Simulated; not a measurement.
# ErCl3, r2SCAN: a self-consistent calculation at fixed positions

Program: an electronic-structure code (development build), plane waves with its own PAW datasets. The cell is a known structure type with other elements put in, at an estimated volume. It was generated, and needn't be a real material.

## Input

Lengths are in Å, energies in eV and positions fractional. Keys for the starting density, mixing and convergence are left out.

```yaml
crystal:
  lattice:
    - [4.555883, 0.0, 0.0]
    - [0.0, 4.555883, 0.0]
    - [0.0, 0.0, 4.555883]
  atoms:
    - { symbol: Er, position: [0.0, 0.0, 0.0] }
    - { symbol: Cl, position: [0.0, 0.5, 0.5] }
    - { symbol: Cl, position: [0.5, 0.0, 0.5] }
    - { symbol: Cl, position: [0.5, 0.5, 0.0] }
kpoints:
  mp_grid: { grid: [4, 4, 4], shift: [0.5, 0.5, 0.5] }
magnetization:
  spin_polarized: false
scf:
  occupations: { method: fermi_dirac }
  lower_state_search: standard
hamiltonian:
  pseudopotentials: { kind: paw }
  xc: r2scan
basis:
  ecutwfc: 500
```

## Result

- Free energy: -15354.2255 eV per cell, -3838.5564 eV per atom (its zero depends on the PAW datasets)
- Energy extrapolated to zero smearing: -15353.9754 eV per cell
- Valence electrons: 43
- k-points at the start of the run: 32 (the crystal's symmetry wasn't imposed)
- Spin: not polarised

Electrons near each atom are the smooth valence density's integral over a sphere (radii in Å: Er 1.40, Cl 1.28). The spheres may overlap, only waves up to 11 Å⁻¹ are summed, and the values aren't ionic charges.

| Atom | Electrons |
|---|---|
| Er 1 | 19.58 |
| Cl 2 | 6.17 |
| Cl 3 | 6.17 |
| Cl 4 | 6.17 |

Long-wave Fourier components of the smooth valence density, as its integral over the cell times exp(-iG·r), in electrons:

| h k l | d, Å | Re | Im |
|---|---|---|---|
| 0 0 1 | 4.556 | 12.2 | 0.00 |
| 0 1 0 | 4.556 | 12.2 | 0.00 |
| 1 0 0 | 4.556 | 12.2 | 0.00 |
| 0 1 1 | 3.221 | 11.2 | 0.00 |
| 0 1 -1 | 3.221 | 11.2 | 0.00 |
| 1 0 1 | 3.221 | 11.2 | 0.00 |
| 1 0 -1 | 3.221 | 11.2 | 0.00 |
| 1 1 0 | 3.221 | 11.2 | 0.00 |
| 1 -1 0 | 3.221 | 11.2 | 0.00 |
| 1 1 1 | 2.630 | 21.8 | 0.00 |
| 1 1 -1 | 2.630 | 21.8 | 0.00 |
| 1 -1 1 | 2.630 | 21.8 | 0.00 |
| 1 -1 -1 | 2.630 | 21.8 | 0.00 |
| 0 0 2 | 2.278 | 17.9 | 0.00 |

This state isn't known to be the ground state.
